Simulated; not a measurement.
# Li2PdSb, PBE: a self-consistent calculation at fixed positions

Program: an electronic-structure code (development build), plane waves with its own PAW datasets. The cell is a known structure type with other elements put in, at an estimated volume. It was generated, and needn't be a real material.

## Input

Lengths are in Å, energies in eV and positions fractional. Keys for the starting density, mixing and convergence are left out.

```yaml
crystal:
  lattice:
    - [0.0, 3.302902, 3.302902]
    - [3.302902, 0.0, 3.302902]
    - [3.302902, 3.302902, 0.0]
  atoms:
    - { symbol: Li, position: [0.25, 0.25, 0.25] }
    - { symbol: Li, position: [0.5, 0.5, 0.5] }
    - { symbol: Pd, position: [0.75, 0.75, 0.75] }
    - { symbol: Sb, position: [0.0, 0.0, 0.0] }
kpoints:
  mp_grid: { grid: [5, 5, 5], shift: [0.0, 0.0, 0.0] }
magnetization:
  spin_polarized: false
scf:
  occupations: { method: fermi_dirac, width: 0.1437 }
  lower_state_search: "off"
hamiltonian:
  pseudopotentials: { kind: paw }
  xc: pbe
basis:
  ecutwfc: 420
```

## Result

- Free energy: -13869.2856 eV per cell, -3467.3214 eV per atom (its zero depends on the PAW datasets)
- Energy extrapolated to zero smearing: -13869.2443 eV per cell
- Valence electrons: 39
- k-points at the start of the run: 10
- Spin: not polarised

Electrons near each atom are the smooth valence density's integral over a sphere (radii in Å: Li 1.40, Pd 1.40, Sb 1.40). The spheres may overlap, only waves up to 11 Å⁻¹ are summed, and the values aren't ionic charges.

| Atom | Electrons |
|---|---|
| Li 1 | 2.67 |
| Li 2 | 2.62 |
| Pd 3 | 17.19 |
| Sb 4 | 13.10 |

Long-wave Fourier components of the smooth valence density, as its integral over the cell times exp(-iG·r), in electrons:

| h k l | d, Å | Re | Im |
|---|---|---|---|
| 0 1 0 | 3.814 | 8.44 | 11.6 |
| 1 0 0 | 3.814 | 8.44 | 11.6 |
| 1 1 1 | 3.814 | 8.44 | -11.6 |
| 0 0 1 | 3.814 | 8.44 | 11.6 |
| 1 1 0 | 3.303 | -2.96 | 0.00 |
| 0 1 1 | 3.303 | -2.96 | 0.00 |
| 1 0 1 | 3.303 | -2.96 | 0.00 |
| 1 2 1 | 2.336 | 19.2 | 0.00 |
| 1 -1 0 | 2.336 | 19.2 | 0.00 |
| 2 1 1 | 2.336 | 19.2 | 0.00 |
| 0 1 -1 | 2.336 | 19.2 | 0.00 |
| 1 0 -1 | 2.336 | 19.2 | 0.00 |
| 1 1 2 | 2.336 | 19.2 | 0.00 |
| 0 2 1 | 1.992 | 4.31 | -5.85 |

This state isn't known to be the ground state.
